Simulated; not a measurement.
# O6Pb2ScMg, PBE: a self-consistent calculation at fixed positions

Program: an electronic-structure code (development build), plane waves with its own PAW datasets. The cell is a known structure type with other elements put in, at an estimated volume. It was generated, and needn't be a real material.

## Input

Lengths are in Å, energies in eV and positions fractional. Keys for the starting density, mixing and convergence are left out.

```yaml
crystal:
  lattice:
    - [0.0, 3.860464, 3.860464]
    - [3.860464, 0.0, 3.860464]
    - [3.860464, 3.860464, 0.0]
  atoms:
    - { symbol: O, position: [0.7393, 0.2607, 0.2607] }
    - { symbol: O, position: [0.2607, 0.7393, 0.2607] }
    - { symbol: O, position: [0.2607, 0.7393, 0.7393] }
    - { symbol: O, position: [0.7393, 0.2607, 0.7393] }
    - { symbol: O, position: [0.2607, 0.2607, 0.7393] }
    - { symbol: O, position: [0.7393, 0.7393, 0.2607] }
    - { symbol: Pb, position: [0.25, 0.25, 0.25] }
    - { symbol: Pb, position: [0.75, 0.75, 0.75] }
    - { symbol: Sc, position: [0.5, 0.5, 0.5] }
    - { symbol: Mg, position: [0.0, 0.0, 0.0] }
kpoints:
  mp_grid: { grid: [4, 4, 4], shift: [0.0, 0.0, 0.0] }
magnetization:
  spin_polarized: false
scf:
  occupations: { method: fermi_dirac }
  lower_state_search: "off"
hamiltonian:
  pseudopotentials: { kind: paw }
  xc: pbe
basis:
  ecutwfc: 420
```

## Result

- Free energy: -31273.9862 eV per cell, -3127.3986 eV per atom (its zero depends on the PAW datasets)
- Energy extrapolated to zero smearing: -31273.7931 eV per cell
- Valence electrons: 85
- k-points at the start of the run: 8
- Spin: not polarised

Electrons near each atom are the smooth valence density's integral over a sphere (radii in Å: O 0.95, Pb 1.40, Sc 1.40, Mg 1.40). The spheres may overlap, only waves up to 11 Å⁻¹ are summed, and the values aren't ionic charges.

| Atom | Electrons |
|---|---|
| O 1 | 5.66 |
| O 2 | 5.66 |
| O 3 | 5.66 |
| O 4 | 5.66 |
| O 5 | 5.66 |
| O 6 | 5.66 |
| Pb 7 | 11.74 |
| Pb 8 | 11.74 |
| Sc 9 | 12.37 |
| Mg 10 | 10.18 |

Long-wave Fourier components of the smooth valence density, as its integral over the cell times exp(-iG·r), in electrons:

| h k l | d, Å | Re | Im |
|---|---|---|---|
| 0 1 0 | 4.458 | -2.16 | 0.00 |
| 1 0 0 | 4.458 | -2.16 | 0.00 |
| 0 0 1 | 4.458 | -2.16 | 0.00 |
| 1 1 1 | 4.458 | -2.16 | 0.00 |
| 1 1 0 | 3.861 | 7.52 | 0.00 |
| 0 1 1 | 3.861 | 7.52 | 0.00 |
| 1 0 1 | 3.861 | 7.52 | 0.00 |
| 0 1 -1 | 2.730 | 18.0 | 0.00 |
| 1 0 -1 | 2.730 | 18.0 | 0.00 |
| 1 -1 0 | 2.730 | 18.0 | 0.00 |
| 1 2 1 | 2.730 | 18.0 | 0.00 |
| 2 1 1 | 2.730 | 18.0 | 0.00 |
| 1 1 2 | 2.730 | 18.0 | 0.00 |
| 0 2 1 | 2.328 | 1.75 | 0.00 |

This state isn't known to be the ground state.
